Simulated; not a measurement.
# TbIrO6Ba2, a composed functional: a self-consistent calculation at fixed positions

Program: an electronic-structure code (development build), plane waves with its own PAW datasets. The cell is strained, with displaced atoms. It was generated, and needn't be a real material.

## Input

Lengths are in Å, energies in eV and positions fractional. Keys for the starting density, mixing and convergence are left out.

```yaml
crystal:
  lattice:
    - [-0.140158, 4.078222, 4.048394]
    - [4.095594, -0.064669, 3.972906]
    - [4.155707, 4.062846, -0.124781]
  atoms:
    - { symbol: Tb, position: [0.498294, 0.500938, 0.501293] }
    - { symbol: Ir, position: [0.000863, 0.999623, 0.999624] }
    - { symbol: O, position: [0.764257, 0.238947, 0.238546] }
    - { symbol: O, position: [0.229079, 0.77869, 0.234874] }
    - { symbol: O, position: [0.232838, 0.767957, 0.761658] }
    - { symbol: O, position: [0.769028, 0.237604, 0.763023] }
    - { symbol: O, position: [0.238248, 0.232325, 0.765326] }
    - { symbol: O, position: [0.761971, 0.76208, 0.236431] }
    - { symbol: Ba, position: [0.251393, 0.247533, 0.249524] }
    - { symbol: Ba, position: [0.755025, 0.748283, 0.748483] }
kpoints:
  mp_grid: { grid: [4, 4, 4], shift: [0.0, 0.5, 0.0] }
magnetization:
  spin_polarized: false
scf:
  occupations: { method: cold, width: 0.0138 }
hamiltonian:
  pseudopotentials: { kind: paw }
  xc: { exchange: r2scan, correlation: pbe }
basis:
  ecutwfc: 500
```

## Result

- Free energy: -37246.2830 eV per cell, -3724.6283 eV per atom (its zero depends on the PAW datasets)
- Energy extrapolated to zero smearing: -37246.2831 eV per cell
- Valence electrons: 92
- k-points at the start of the run: 32
- Spin: not polarised

Electrons near each atom are the smooth valence density's integral over a sphere (radii in Å: Tb 1.40, Ir 1.40, O 0.95, Ba 1.40). The spheres may overlap, only waves up to 11 Å⁻¹ are summed, and the values aren't ionic charges.

| Atom | Electrons |
|---|---|
| Tb 1 | 17.19 |
| Ir 2 | 16.86 |
| O 3 | 5.74 |
| O 4 | 5.79 |
| O 5 | 5.76 |
| O 6 | 5.79 |
| O 7 | 5.80 |
| O 8 | 5.79 |
| Ba 9 | 7.38 |
| Ba 10 | 7.38 |

Long-wave Fourier components of the smooth valence density, as the integral over the cell of the density times exp(-iG·r), in electrons:

| h k l | d, Å | Re | Im |
|---|---|---|---|
| 1 0 0 | 4.847 | 1.60 | -0.20 |
| 0 0 1 | 4.825 | 0.90 | 0.15 |
| 0 1 0 | 4.732 | 1.62 | 0.04 |
| 1 1 1 | 4.634 | 0.49 | 0.01 |
| 0 1 1 | 4.191 | 26.3 | -0.47 |
| 1 0 1 | 4.102 | 26.4 | 0.04 |
| 1 1 0 | 4.069 | 26.2 | -0.67 |
| 1 0 -1 | 2.993 | 19.2 | -0.17 |
| 1 -1 0 | 2.961 | 19.1 | -1.04 |
| 0 1 -1 | 2.908 | 18.6 | 0.18 |
| 1 1 2 | 2.903 | 18.4 | 0.38 |
| 2 1 1 | 2.871 | 18.2 | 0.05 |
| 1 2 1 | 2.851 | 17.9 | -0.74 |
| 1 -1 -1 | 2.561 | -2.14 | -0.34 |

This state isn't known to be the ground state. Spin polarisation was switched off, and a magnetic state may lie much lower.
